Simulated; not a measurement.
# In2Nd6N2Fe2O7P2, a composed functional: a self-consistent calculation at fixed positions

Program: an electronic-structure code (development build), plane waves with its own PAW datasets. The cell is a stack of two films. It was generated, and needn't be a real material.

## Input

Lengths are in Å, energies in eV and positions fractional. Keys for the starting density, mixing and convergence are left out.

```yaml
crystal:
  lattice:
    - [4.938637, 0.004052, 0.020777]
    - [-0.324971, 4.557988, -0.018869]
    - [0.063823, -0.058386, 15.260264]
  atoms:
    - { symbol: In, position: [0.537652, 0.515393, 0.076837] }
    - { symbol: In, position: [0.548456, 0.516527, 0.410153] }
    - { symbol: Nd, position: [0.030119, 0.529547, 0.241178] }
    - { symbol: Nd, position: [0.035169, 0.506045, 0.569084] }
    - { symbol: Nd, position: [0.029377, 0.00934, 0.080901] }
    - { symbol: Nd, position: [0.042711, 0.021294, 0.406943] }
    - { symbol: Nd, position: [0.545142, 0.004995, 0.249021] }
    - { symbol: Nd, position: [0.528364, 0.018623, 0.572652] }
    - { symbol: "N", position: [0.04266, 0.021545, 0.243438] }
    - { symbol: "N", position: [0.029868, 0.023466, 0.567178] }
    - { symbol: Fe, position: [0.108716, 0.504244, 0.940999] }
    - { symbol: O, position: [0.345177, 0.878555, 0.744536] }
    - { symbol: O, position: [0.652765, 0.464116, 0.693027] }
    - { symbol: O, position: [0.262531, 0.294153, 0.831698] }
    - { symbol: O, position: [0.438675, 0.824629, 0.920124] }
    - { symbol: O, position: [0.749575, 0.305782, 0.91626] }
    - { symbol: O, position: [0.945615, 0.144313, 0.725227] }
    - { symbol: P, position: [0.558042, 0.079992, 0.969135] }
    - { symbol: Fe, position: [0.590893, 0.613976, 0.814937] }
    - { symbol: O, position: [0.934025, 0.811574, 0.82974] }
    - { symbol: P, position: [0.141211, 0.033056, 0.777189] }
kpoints:
  mp_grid: { grid: [4, 4, 2], shift: [0.0, 0.5, 0.0] }
magnetization:
  spin_polarized: false
scf:
  occupations: { method: fermi_dirac }
  lower_state_search: "off"
hamiltonian:
  pseudopotentials: { kind: paw }
  xc: { exchange: { slater: 0.57, b88: 0.43 }, correlation: lyp }
basis:
  ecutwfc: 420
```

## Result

- Free energy: -69099.6900 eV per cell, -3290.4614 eV per atom (its zero depends on the PAW datasets)
- Energy extrapolated to zero smearing: -69098.0349 eV per cell
- Valence electrons: 204
- k-points at the start of the run: 16
- Spin: not polarised

Electrons near each atom are the smooth valence density's integral over a sphere (radii in Å: In 1.40, Nd 1.40, N 1.02, Fe 1.40, O 0.95, P 1.39). The spheres may overlap, only waves up to 11 Å⁻¹ are summed, and the values aren't ionic charges.

| Atom | Electrons |
|---|---|
| In 1 | 11.57 |
| In 2 | 11.62 |
| Nd 3 | 11.81 |
| Nd 4 | 11.70 |
| Nd 5 | 11.64 |
| Nd 6 | 11.66 |
| Nd 7 | 11.68 |
| Nd 8 | 11.54 |
| N 9 | 4.89 |
| N 10 | 4.84 |
| Fe 11 | 15.54 |
| O 12 | 6.07 |
| O 13 | 5.42 |
| O 14 | 5.88 |
| O 15 | 5.93 |
| O 16 | 5.80 |
| O 17 | 6.02 |
| P 18 | 7.29 |
| Fe 19 | 15.87 |
| O 20 | 5.81 |
| P 21 | 11.47 |

Long-wave Fourier components of the smooth valence density, as its integral over the cell times exp(-iG·r), in electrons:

| h k l | d, Å | Re | Im |
|---|---|---|---|
| 0 0 1 | 15.259 | 12.5 | 14.4 |
| 0 0 2 | 7.630 | -2.75 | 15.2 |
| 0 0 3 | 5.087 | -12.1 | 11.7 |
| 1 0 0 | 4.926 | 5.34 | -1.06 |
| 1 0 1 | 4.699 | -3.54 | -11.4 |
| 1 0 -1 | 4.677 | -0.81 | 3.91 |
| 0 1 0 | 4.558 | -7.11 | 4.51 |
| 0 1 -1 | 4.377 | -11.7 | 15.1 |
| 0 1 1 | 4.358 | -19.3 | -5.53 |
| 1 0 2 | 4.153 | 7.04 | -11.0 |
| 1 0 -2 | 4.124 | 1.78 | -0.16 |
| 0 1 -2 | 3.926 | -1.87 | 7.84 |
| 0 1 2 | 3.900 | -16.4 | -20.4 |
| 0 0 4 | 3.815 | 3.27 | -12.1 |

This state isn't known to be the ground state.
